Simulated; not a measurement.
# N2Br2H8, r2SCAN: a self-consistent calculation at fixed positions

Program: an electronic-structure code (development build), plane waves with its own PAW datasets. The cell is a known structure type with other elements put in, at an estimated volume, with no exact symmetry. It was generated, and needn't be a real material.

## Input

Lengths are in Å, energies in eV and positions fractional. Keys for the starting density, mixing and convergence are left out.

```yaml
crystal:
  lattice:
    - [5.88850622, 6.186e-05, 0.00012273]
    - [6.186e-05, 5.88887541, -0.00062962]
    - [8.781e-05, -0.00044702, 4.18113424]
  atoms:
    - { symbol: "N", position: [0.993962, 0.983928, 0.999556] }
    - { symbol: "N", position: [0.500919, 0.499627, 0.965323] }
    - { symbol: Br, position: [0.017129, 0.504814, 0.478035] }
    - { symbol: Br, position: [0.503113, 0.008159, 0.535495] }
    - { symbol: H, position: [0.000523, 0.152252, 0.177295] }
    - { symbol: H, position: [0.340904, 0.513317, 0.118972] }
    - { symbol: H, position: [0.019924, 0.84401, 0.174555] }
    - { symbol: H, position: [0.656976, 0.503888, 0.149663] }
    - { symbol: H, position: [0.493221, 0.360953, 0.853107] }
    - { symbol: H, position: [0.847934, 0.992373, 0.877018] }
    - { symbol: H, position: [0.48917, 0.629301, 0.890473] }
    - { symbol: H, position: [0.154708, 0.992259, 0.842884] }
kpoints:
  mp_grid: { grid: [3, 3, 4], shift: [0.0, 0.0, 0.5] }
magnetization:
  spin_polarized: false
scf:
  occupations: { method: fermi_dirac }
  lower_state_search: "off"
hamiltonian:
  pseudopotentials: { kind: paw }
  xc: r2scan
basis:
  ecutwfc: 500
```

## Result

- Free energy: -6486.6071 eV per cell, -540.5506 eV per atom (its zero depends on the PAW datasets)
- Energy extrapolated to zero smearing: -6486.6071 eV per cell
- Valence electrons: 32
- k-points at the start of the run: 18
- Spin: not polarised

Electrons near each atom are the smooth valence density's integral over a sphere (radii in Å: N 1.02, Br 1.40, H 0.66). The spheres may overlap, only waves up to 11 Å⁻¹ are summed, and the values aren't ionic charges.

| Atom | Electrons |
|---|---|
| N 1 | 5.35 |
| N 2 | 5.71 |
| Br 3 | 6.08 |
| Br 4 | 6.10 |
| H 5 | 0.63 |
| H 6 | 0.74 |
| H 7 | 0.78 |
| H 8 | 0.66 |
| H 9 | 1.09 |
| H 10 | 0.97 |
| H 11 | 1.40 |
| H 12 | 0.72 |

Long-wave Fourier components of the smooth valence density, as its integral over the cell times exp(-iG·r), in electrons:

| h k l | d, Å | Re | Im |
|---|---|---|---|
| 0 1 0 | 5.889 | -0.14 | 0.46 |
| 1 0 0 | 5.888 | -0.04 | -0.51 |
| 0 0 1 | 4.181 | 2.43 | 1.09 |
| 1 1 0 | 4.164 | 2.37 | 1.53 |
| 1 -1 0 | 4.164 | 2.19 | -0.10 |
| 0 1 -1 | 3.410 | -0.32 | -0.49 |
| 1 0 1 | 3.409 | -0.20 | -2.59 |
| 1 0 -1 | 3.409 | -0.23 | 3.38 |
| 0 1 1 | 3.409 | -0.07 | 1.66 |
| 1 -1 1 | 2.951 | 13.8 | 0.41 |
| 1 1 -1 | 2.951 | 13.9 | -0.50 |
| 1 1 1 | 2.950 | 13.6 | 0.45 |
| 1 -1 -1 | 2.950 | 13.6 | -0.75 |
| 0 2 0 | 2.944 | 13.9 | 0.19 |

This state isn't known to be the ground state.
